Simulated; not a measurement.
# Au3S2, PBE: a self-consistent calculation at fixed positions

Program: an electronic-structure code (development build), plane waves with its own PAW datasets. The cell is a known structure type with other elements put in, at an estimated volume. It was generated, and needn't be a real material.

## Input

Lengths are in Å, energies in eV and positions fractional. Keys for the starting density, mixing and convergence are left out.

```yaml
crystal:
  lattice:
    - [3.136347, 1.810768, 2.513999]
    - [-3.136347, 1.810768, 2.513999]
    - [0.0, -3.621536, 2.513999]
  atoms:
    - { symbol: Au, position: [0.25, 0.75, 0.0] }
    - { symbol: Au, position: [0.0, 0.25, 0.75] }
    - { symbol: Au, position: [0.75, 0.0, 0.25] }
    - { symbol: S, position: [0.26, 0.26, 0.26] }
    - { symbol: S, position: [0.74, 0.74, 0.74] }
kpoints:
  mp_grid: { grid: [4, 4, 4], shift: [0.0, 0.0, 0.0] }
magnetization:
  spin_polarized: false
scf:
  occupations: { method: gaussian, width: 0.1633 }
  lower_state_search: "off"
hamiltonian:
  pseudopotentials: { kind: paw }
  xc: pbe
basis:
  ecutwfc: 420
```

## Result

- Free energy: -41249.1791 eV per cell, -8249.8358 eV per atom (its zero depends on the PAW datasets)
- Energy extrapolated to zero smearing: -41249.1488 eV per cell
- Valence electrons: 69
- k-points at the start of the run: 13
- Spin: not polarised

Electrons near each atom are the smooth valence density's integral over a sphere (radii in Å: Au 1.40, S 1.32). The spheres may overlap, only waves up to 11 Å⁻¹ are summed, and the values aren't ionic charges.

| Atom | Electrons |
|---|---|
| Au 1 | 18.15 |
| Au 2 | 18.15 |
| Au 3 | 18.15 |
| S 4 | 5.57 |
| S 5 | 5.57 |

Long-wave Fourier components of the smooth valence density, as its integral over the cell times exp(-iG·r), in electrons:

| h k l | d, Å | Re | Im |
|---|---|---|---|
| 0 1 0 | 4.408 | 14.4 | 0.00 |
| 1 0 0 | 4.408 | 14.4 | 0.00 |
| 0 0 1 | 4.408 | 14.4 | 0.00 |
| 1 -1 0 | 3.136 | -6.63 | 24.2 |
| 0 1 -1 | 3.136 | -6.63 | 24.2 |
| 1 0 -1 | 3.136 | -6.63 | -24.2 |
| 1 1 0 | 3.098 | 6.67 | 0.00 |
| 0 1 1 | 3.098 | 6.67 | 0.00 |
| 1 0 1 | 3.098 | 6.67 | 0.00 |
| 1 -1 1 | 2.555 | -10.2 | 0.00 |
| 1 -1 -1 | 2.555 | -10.2 | 0.00 |
| 1 1 -1 | 2.555 | -10.2 | 0.00 |
| 1 1 1 | 2.514 | 30.0 | 0.00 |
| 0 2 0 | 2.204 | -10.6 | 0.00 |

This state isn't known to be the ground state.
